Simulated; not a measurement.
# O2Sb4Ba4Mn4, LDA: a self-consistent calculation at fixed positions

Program: an electronic-structure code (development build), plane waves with its own PAW datasets. The cell matches entry 7221468 of the Crystallography Open Database, at 1.017 times its volume per atom.

## Input

Lengths are in Å, energies in eV and positions fractional. Keys for the starting density, mixing and convergence are left out.

```yaml
crystal:
  lattice:
    - [4.736043, 0.0, 0.0]
    - [-2.368022, 4.101534, 0.0]
    - [0.0, 0.0, 20.150808]
  atoms:
    - { symbol: O, position: [0.3333, 0.6667, 0.75] }
    - { symbol: O, position: [0.6666, 0.3333, 0.25] }
    - { symbol: Sb, position: [0.3333, 0.6667, 0.3873] }
    - { symbol: Sb, position: [0.6666, 0.3333, 0.8873] }
    - { symbol: Sb, position: [0.3333, 0.6667, 0.1127] }
    - { symbol: Sb, position: [0.6667, 0.3334, 0.6127] }
    - { symbol: Ba, position: [0.0, 0.0, 0.25] }
    - { symbol: Ba, position: [0.0, 0.0, 0.75] }
    - { symbol: Ba, position: [0.0, 0.0, 0.0] }
    - { symbol: Ba, position: [0.0, 0.0, 0.5] }
    - { symbol: Mn, position: [0.3333, 0.6667, 0.6495] }
    - { symbol: Mn, position: [0.6666, 0.3333, 0.1495] }
    - { symbol: Mn, position: [0.3333, 0.6667, 0.8505] }
    - { symbol: Mn, position: [0.6667, 0.3334, 0.3505] }
kpoints:
  mp_grid: { grid: [5, 5, 1], shift: [0.0, 0.0, 0.0] }
magnetization:
  spin_polarized: false
scf:
  occupations: { method: fermi_dirac }
  lower_state_search: "off"
hamiltonian:
  pseudopotentials: { kind: paw }
  xc: lda
basis:
  ecutwfc: 420
```

## Result

- Free energy: -64937.7791 eV per cell, -4638.4128 eV per atom (its zero depends on the PAW datasets)
- Energy extrapolated to zero smearing: -64937.3178 eV per cell
- Valence electrons: 172
- k-points at the start of the run: 13
- Spin: not polarised

Electrons near each atom are the smooth valence density's integral over a sphere (radii in Å: O 0.95, Sb 1.40, Ba 1.40, Mn 1.40). The spheres may overlap, only waves up to 11 Å⁻¹ are summed, and the values aren't ionic charges.

| Atom | Electrons |
|---|---|
| O 1 | 5.55 |
| O 2 | 5.55 |
| Sb 3 | 13.13 |
| Sb 4 | 13.13 |
| Sb 5 | 13.13 |
| Sb 6 | 13.13 |
| Ba 7 | 7.38 |
| Ba 8 | 7.38 |
| Ba 9 | 7.34 |
| Ba 10 | 7.34 |
| Mn 11 | 14.25 |
| Mn 12 | 14.25 |
| Mn 13 | 14.25 |
| Mn 14 | 14.25 |

Long-wave Fourier components of the smooth valence density, as its integral over the cell times exp(-iG·r), in electrons:

| h k l | d, Å | Re | Im |
|---|---|---|---|
| 0 0 2 | 10.075 | -20.5 | 0.00 |
| 0 0 4 | 5.038 | -52.0 | 0.00 |
| 0 1 0 | 4.101 | -30.1 | 0.01 |
| 1 -1 0 | 4.101 | -30.1 | -0.02 |
| 1 0 0 | 4.101 | -30.1 | -0.01 |
| 0 1 1 | 4.019 | -17.8 | 0.00 |
| 0 1 -1 | 4.019 | 17.9 | -0.01 |
| 1 -1 1 | 4.019 | -17.9 | -0.01 |
| 1 -1 -1 | 4.019 | 17.9 | 0.01 |
| 1 0 1 | 4.019 | 17.8 | 0.00 |
| 1 0 -1 | 4.019 | -17.9 | -0.01 |
| 0 1 2 | 3.799 | 8.74 | 0.00 |
| 0 1 -2 | 3.799 | 8.74 | 0.00 |
| 1 -1 2 | 3.799 | 8.75 | 0.00 |

This state isn't known to be the ground state.
